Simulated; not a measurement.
# ReBr6RbK, PBE: a self-consistent calculation at fixed positions

Program: an electronic-structure code (development build), plane waves with its own PAW datasets. The cell is a crystal's, with a point defect. It was generated, and needn't be a real material.

## Input

Lengths are in Å, energies in eV and positions fractional. Keys for the starting density, mixing and convergence are left out.

```yaml
crystal:
  lattice:
    - [0.07101, 5.254454, 5.275861]
    - [5.364234, 0.041369, 5.305501]
    - [5.359612, 5.279472, 0.045992]
  atoms:
    - { symbol: Re, position: [0.999338, 0.001158, 0.98684] }
    - { symbol: Br, position: [0.766432, 0.228235, 0.245415] }
    - { symbol: Br, position: [0.246899, 0.759951, 0.235835] }
    - { symbol: Br, position: [0.245892, 0.780212, 0.739131] }
    - { symbol: Br, position: [0.773872, 0.232737, 0.74756] }
    - { symbol: Br, position: [0.252568, 0.229509, 0.770394] }
    - { symbol: Br, position: [0.753068, 0.763199, 0.251444] }
    - { symbol: Rb, position: [0.266831, 0.240783, 0.243435] }
    - { symbol: K, position: [0.745307, 0.751644, 0.75534] }
kpoints:
  mp_grid: { grid: [3, 3, 3], shift: [0.5, 0.5, 0.0] }
magnetization:
  spin_polarized: false
scf:
  occupations: { method: fermi_dirac }
  lower_state_search: "off"
hamiltonian:
  pseudopotentials: { kind: paw }
  xc: pbe
basis:
  ecutwfc: 420
```

## Result

- Free energy: -32380.5305 eV per cell, -3597.8367 eV per atom (its zero depends on the PAW datasets)
- Energy extrapolated to zero smearing: -32380.3674 eV per cell
- Valence electrons: 75
- k-points at the start of the run: 14
- Spin: not polarised

Electrons near each atom are the smooth valence density's integral over a sphere (radii in Å: Re 1.40, Br 1.40, Rb 1.40, K 1.40). The spheres may overlap, only waves up to 11 Å⁻¹ are summed, and the values aren't ionic charges.

| Atom | Electrons |
|---|---|
| Re 1 | 13.44 |
| Br 2 | 6.08 |
| Br 3 | 6.08 |
| Br 4 | 6.11 |
| Br 5 | 6.14 |
| Br 6 | 6.10 |
| Br 7 | 6.09 |
| Rb 8 | 7.44 |
| K 9 | 7.78 |

Long-wave Fourier components of the smooth valence density, as its integral over the cell times exp(-iG·r), in electrons:

| h k l | d, Å | Re | Im |
|---|---|---|---|
| 1 1 1 | 6.157 | 14.5 | 0.56 |
| 0 1 0 | 6.093 | 17.2 | 0.26 |
| 0 0 1 | 6.087 | 14.0 | 1.25 |
| 1 0 0 | 6.048 | 13.3 | 0.28 |
| 0 1 1 | 5.326 | 8.92 | 0.64 |
| 1 1 0 | 5.267 | 8.80 | -1.04 |
| 1 0 1 | 5.246 | 8.76 | 0.84 |
| 1 2 1 | 3.772 | 13.4 | 1.77 |
| 1 1 2 | 3.761 | 12.9 | -0.27 |
| 2 1 1 | 3.723 | 13.0 | 0.99 |
| 1 0 -1 | 3.719 | 12.8 | -1.80 |
| 1 -1 0 | 3.714 | 13.2 | -0.03 |
| 0 1 -1 | 3.711 | 13.0 | -1.73 |
| 1 2 2 | 3.229 | 8.46 | 2.10 |

This state isn't known to be the ground state.
